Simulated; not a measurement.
# K2CuHO6, a composed functional: a self-consistent calculation at fixed positions

Program: an electronic-structure code (development build), plane waves with its own PAW datasets. The cell is a known structure type with other elements put in, then strained and with its atoms displaced. It was generated, and needn't be a real material.

## Input

Lengths are in Å, energies in eV and positions fractional. Keys for the starting density, mixing and convergence are left out.

```yaml
crystal:
  lattice:
    - [-0.143598, 5.421082, -0.057636]
    - [5.505592, -0.143598, -0.003358]
    - [2.683603, 2.683471, -4.323494]
  atoms:
    - { symbol: K, position: [0.759013, 0.250504, 0.488232] }
    - { symbol: K, position: [0.246865, 0.738556, 0.500782] }
    - { symbol: Cu, position: [0.987133, 0.003915, 0.008346] }
    - { symbol: H, position: [0.484138, 0.490643, 0.010746] }
    - { symbol: O, position: [0.198842, 0.265025, 0.027708] }
    - { symbol: O, position: [0.246431, 0.772565, 0.999395] }
    - { symbol: O, position: [0.764349, 0.720736, 0.011493] }
    - { symbol: O, position: [0.747855, 0.277329, 0.958455] }
    - { symbol: O, position: [0.295479, 0.297667, 0.435722] }
    - { symbol: O, position: [0.704168, 0.72001, 0.5625] }
kpoints:
  mp_grid: { grid: [4, 4, 4], shift: [0.0, 0.0, 0.0] }
magnetization:
  spin_polarized: false
scf:
  occupations: { method: fermi_dirac }
  lower_state_search: "off"
hamiltonian:
  pseudopotentials: { kind: paw }
  xc: { exchange: { slater: 0.43, b88: 0.57 }, correlation: pbesol }
basis:
  ecutwfc: 420
```

## Result

- Free energy: -12987.9222 eV per cell, -1298.7922 eV per atom (its zero depends on the PAW datasets)
- Energy extrapolated to zero smearing: -12987.6467 eV per cell
- Valence electrons: 74
- k-points at the start of the run: 36
- Spin: not polarised

Electrons near each atom are the smooth valence density's integral over a sphere (radii in Å: K 1.40, Cu 1.40, H 0.66, O 0.95). The spheres may overlap, only waves up to 11 Å⁻¹ are summed, and the values aren't ionic charges.

| Atom | Electrons |
|---|---|
| K 1 | 7.90 |
| K 2 | 7.89 |
| Cu 3 | 19.01 |
| H 4 | 0.31 |
| O 5 | 5.33 |
| O 6 | 5.30 |
| O 7 | 5.29 |
| O 8 | 5.28 |
| O 9 | 5.24 |
| O 10 | 5.24 |

Long-wave Fourier components of the smooth valence density, as its integral over the cell times exp(-iG·r), in electrons:

| h k l | d, Å | Re | Im |
|---|---|---|---|
| 0 1 1 | 4.635 | 13.4 | -1.06 |
| 0 1 0 | 4.627 | 11.2 | -0.38 |
| 1 0 1 | 4.624 | 15.0 | 0.21 |
| 1 0 0 | 4.537 | 15.5 | 1.48 |
| 0 0 1 | 4.292 | 14.6 | -1.31 |
| 1 -1 0 | 3.964 | 13.3 | 1.83 |
| 1 1 1 | 3.761 | 13.7 | -1.41 |
| 1 -1 1 | 2.933 | 16.5 | -2.94 |
| 1 -1 -1 | 2.892 | 15.6 | 2.17 |
| 1 1 2 | 2.852 | 15.6 | 2.23 |
| 1 1 0 | 2.806 | 16.5 | -1.06 |
| 0 2 1 | 2.750 | 15.7 | 0.46 |
| 2 0 1 | 2.707 | 15.6 | -0.59 |
| 1 0 2 | 2.552 | 15.3 | -0.90 |

This state isn't known to be the ground state.
